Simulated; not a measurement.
# V3ZrO4, BLYP with spin-orbit coupling: a self-consistent calculation at fixed positions

Program: an electronic-structure code (development build), plane waves with its own PAW datasets. The cell is a known structure type with other elements put in, at an estimated volume. It was generated, and needn't be a real material.

## Input

Lengths are in Å, energies in eV and positions fractional. Keys for the starting density, mixing and convergence are left out.

```yaml
crystal:
  lattice:
    - [0.0, 5.114425, 0.0]
    - [5.105126, -2.557212, 0.0]
    - [0.0, 0.0, -3.64519]
  atoms:
    - { symbol: V, position: [0.2521, 0.5042, 0.0], spin: 2, spin_axis: [0.0, 0.0, -1.0] }
    - { symbol: V, position: [0.7479, 0.4958, 0.0], spin: -2, spin_axis: [0.0, 0.0, -1.0] }
    - { symbol: Zr, position: [0.5, 0.0, 0.0] }
    - { symbol: O, position: [0.3721, 0.2528, 0.0] }
    - { symbol: O, position: [0.6279, 0.7472, 0.0] }
    - { symbol: O, position: [0.8807, 0.2528, 0.0] }
    - { symbol: O, position: [0.1193, 0.7472, 0.0] }
    - { symbol: V, position: [0.0, 0.0, 0.0], spin: 2, spin_axis: [0.0, 0.0, -1.0] }
kpoints:
  mp_grid: { grid: [4, 4, 5], shift: [0.0, 0.5, 0.0] }
magnetization:
  noncollinear: true
  spin_orbit: true
scf:
  occupations: { method: methfessel_paxton, width: 0.0156 }
hamiltonian:
  pseudopotentials: { kind: paw_fr }
  xc: blyp
basis:
  ecutwfc: 420
```

## Result

- Free energy: -15226.9611 eV per cell, -1903.3701 eV per atom (its zero depends on the PAW datasets)
- Energy extrapolated to zero smearing: -15226.9610 eV per cell
- Valence electrons: 75
- k-points at the start of the run: 30
- Spin: spinor wavefunctions
- Total spin moment of the cell: about (0.0, 0.0, -0.2) μB

Electrons near each atom are the smooth valence density's integral over a sphere (radii in Å: V 1.40, Zr 1.40, O 0.95). The spheres may overlap, only waves up to 11 Å⁻¹ are summed, and the values aren't ionic charges. The spin moments are the program's own, under a smooth weight round each atom that overlaps its neighbours', so an atom can show some of a neighbour's spin and they needn't add up to the total.

| Atom | Electrons | Spin moment (x, y, z), μB |
|---|---|---|
| V 1 | 14.35 | 0.00, 0.00, -0.51 |
| V 2 | 14.35 | 0.00, 0.00, 0.44 |
| Zr 3 | 12.20 | 0.00, 0.00, 0.00 |
| O 4 | 6.16 | 0.00, 0.00, -0.02 |
| O 5 | 6.16 | 0.00, 0.00, -0.02 |
| O 6 | 6.16 | 0.00, 0.00, -0.02 |
| O 7 | 6.16 | 0.00, 0.00, -0.02 |
| V 8 | 14.33 | 0.00, 0.00, -0.13 |

Long-wave Fourier components of the smooth valence density, as its integral over the cell times exp(-iG·r), in electrons:

| h k l | d, Å | Re | Im |
|---|---|---|---|
| 0 1 0 | 5.105 | -2.15 | 0.00 |
| 1 0 0 | 4.573 | 2.03 | 0.00 |
| 1 -1 0 | 4.573 | 2.03 | 0.00 |
| 0 0 1 | 3.645 | 55.1 | 0.00 |
| 0 1 1 | 2.967 | -2.58 | 0.00 |
| 0 1 -1 | 2.967 | -2.58 | 0.00 |
| 1 0 1 | 2.850 | 2.46 | 0.00 |
| 1 0 -1 | 2.850 | 2.46 | 0.00 |
| 1 -1 1 | 2.850 | 2.46 | 0.00 |
| 1 -1 -1 | 2.850 | 2.46 | 0.00 |
| 1 -2 0 | 2.833 | 2.81 | 0.00 |
| 1 1 0 | 2.833 | 2.81 | 0.00 |
| 2 -1 0 | 2.557 | 11.3 | 0.00 |
| 0 2 0 | 2.553 | 11.2 | 0.00 |

This state isn't known to be the ground state.
